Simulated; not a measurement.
# Os4, a composed functional: a self-consistent calculation at fixed positions

Program: an electronic-structure code (development build), plane waves with its own PAW datasets. The cell is a slab in vacuum. It was generated, and needn't be a real material.

## Input

Lengths are in Å, energies in eV and positions fractional. Keys for the starting density, mixing and convergence are left out.

```yaml
crystal:
  lattice:
    - [4.932749, 0.0, 0.0]
    - [-0.629794, 2.658221, 0.0]
    - [0.0, 0.0, 16.251671]
  atoms:
    - { symbol: Os, position: [0.122675, 0.549992, 0.073327] }
    - { symbol: Os, position: [0.89093, 0.949634, 0.208959] }
    - { symbol: Os, position: [0.656048, 0.868668, 0.043796] }
    - { symbol: Os, position: [0.367147, 0.179106, 0.18844] }
kpoints:
  mp_grid: { grid: [4, 7, 1], shift: [0.0, 0.5, 0.0] }
magnetization:
  spin_polarized: false
scf:
  occupations: { method: methfessel_paxton, width: 0.0305 }
  lower_state_search: "off"
hamiltonian:
  pseudopotentials: { kind: paw }
  xc: { exchange: r2scan, correlation: pbe }
basis:
  ecutwfc: 500
```

## Result

- Free energy: -45574.2037 eV per cell, -11393.5509 eV per atom (its zero depends on the PAW datasets)
- Energy extrapolated to zero smearing: -45574.2037 eV per cell
- Valence electrons: 64
- k-points at the start of the run: 15
- Spin: not polarised

Electrons near each atom are the smooth valence density's integral over a sphere (radii in Å: Os 1.40). The spheres may overlap, only waves up to 11 Å⁻¹ are summed, and the values aren't ionic charges.

| Atom | Electrons |
|---|---|
| Os 1 | 14.96 |
| Os 2 | 14.86 |
| Os 3 | 14.68 |
| Os 4 | 15.02 |

Long-wave Fourier components of the smooth valence density, as its integral over the cell times exp(-iG·r), in electrons:

| h k l | d, Å | Re | Im |
|---|---|---|---|
| 0 0 1 | 16.252 | 39.0 | -40.8 |
| 0 0 2 | 8.126 | -1.87 | -36.8 |
| 0 0 3 | 5.417 | -9.96 | -8.03 |
| 1 0 0 | 4.800 | 3.33 | 0.24 |
| 1 0 1 | 4.603 | -1.32 | -2.94 |
| 1 0 -1 | 4.603 | 2.66 | 4.31 |
| 1 0 2 | 4.133 | -6.45 | 0.84 |
| 1 0 -2 | 4.133 | 1.02 | 5.41 |
| 0 0 4 | 4.063 | 8.16 | 0.04 |
| 1 0 3 | 3.592 | -4.20 | 6.98 |
| 1 0 -3 | 3.592 | 0.49 | 7.13 |
| 0 0 5 | 3.250 | 13.8 | -16.0 |
| 1 0 4 | 3.101 | 1.97 | 6.34 |
| 1 0 -4 | 3.101 | -3.15 | 9.86 |

This state isn't known to be the ground state.
